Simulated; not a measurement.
# Sb4H12, a composed functional: a self-consistent calculation at fixed positions

Program: an electronic-structure code (development build), plane waves with its own PAW datasets. The cell is a known structure type with other elements put in, at an estimated volume. It was generated, and needn't be a real material.

## Input

Lengths are in Å, energies in eV and positions fractional. Keys for the starting density, mixing and convergence are left out.

```yaml
crystal:
  lattice:
    - [6.876437, 0.0, 0.0]
    - [0.0, 6.876437, 0.0]
    - [0.0, 0.0, 6.876437]
  atoms:
    - { symbol: Sb, position: [0.25, 0.25, 0.25] }
    - { symbol: Sb, position: [0.25, 0.75, 0.75] }
    - { symbol: Sb, position: [0.75, 0.75, 0.25] }
    - { symbol: Sb, position: [0.75, 0.25, 0.75] }
    - { symbol: H, position: [0.184, 0.5, 0.0] }
    - { symbol: H, position: [0.0, 0.684, 0.5] }
    - { symbol: H, position: [0.816, 0.5, 0.0] }
    - { symbol: H, position: [0.0, 0.316, 0.5] }
    - { symbol: H, position: [0.0, 0.184, 0.5] }
    - { symbol: H, position: [0.5, 0.0, 0.684] }
    - { symbol: H, position: [0.0, 0.816, 0.5] }
    - { symbol: H, position: [0.5, 0.0, 0.316] }
    - { symbol: H, position: [0.316, 0.5, 0.0] }
    - { symbol: H, position: [0.5, 0.0, 0.184] }
    - { symbol: H, position: [0.684, 0.5, 0.0] }
    - { symbol: H, position: [0.5, 0.0, 0.816] }
kpoints:
  mp_grid: { grid: [3, 3, 3], shift: [0.5, 0.5, 0.5] }
magnetization:
  spin_polarized: false
scf:
  occupations: { method: fermi_dirac }
  lower_state_search: "off"
hamiltonian:
  pseudopotentials: { kind: paw }
  xc: { exchange: r2scan, correlation: pbesol }
basis:
  ecutwfc: 500
```

## Result

- Free energy: -26211.7562 eV per cell, -1638.2348 eV per atom (its zero depends on the PAW datasets)
- Energy extrapolated to zero smearing: -26211.5814 eV per cell
- Valence electrons: 72
- k-points at the start of the run: 4
- Spin: not polarised

Electrons near each atom are the smooth valence density's integral over a sphere (radii in Å: Sb 1.40, H 0.66). The spheres may overlap, only waves up to 11 Å⁻¹ are summed, and the values aren't ionic charges.

| Atom | Electrons |
|---|---|
| Sb 1 | 12.81 |
| Sb 2 | 12.81 |
| Sb 3 | 12.81 |
| Sb 4 | 12.81 |
| H 5 | 0.65 |
| H 6 | 0.65 |
| H 7 | 0.65 |
| H 8 | 0.65 |
| H 9 | 0.65 |
| H 10 | 0.65 |
| H 11 | 0.65 |
| H 12 | 0.65 |
| H 13 | 0.65 |
| H 14 | 0.65 |
| H 15 | 0.65 |
| H 16 | 0.65 |

Long-wave Fourier components of the smooth valence density, as its integral over the cell times exp(-iG·r), in electrons:

| h k l | d, Å | Re | Im |
|---|---|---|---|
| 0 1 1 | 4.862 | -2.93 | 0.00 |
| 0 1 -1 | 4.862 | -2.93 | 0.00 |
| 1 0 1 | 4.862 | -2.93 | 0.00 |
| 1 0 -1 | 4.862 | -2.93 | 0.00 |
| 1 1 0 | 4.862 | -2.93 | 0.00 |
| 1 -1 0 | 4.862 | -2.93 | 0.00 |
| 1 1 1 | 3.970 | 0.00 | 42.7 |
| 1 1 -1 | 3.970 | 0.00 | -42.7 |
| 1 -1 1 | 3.970 | 0.00 | -42.7 |
| 1 -1 -1 | 3.970 | 0.00 | 42.7 |
| 0 0 2 | 3.438 | -35.5 | 0.00 |
| 0 2 0 | 3.438 | -35.5 | 0.00 |
| 2 0 0 | 3.438 | -35.5 | 0.00 |
| 0 1 2 | 3.075 | -4.38 | 0.00 |

This state isn't known to be the ground state.
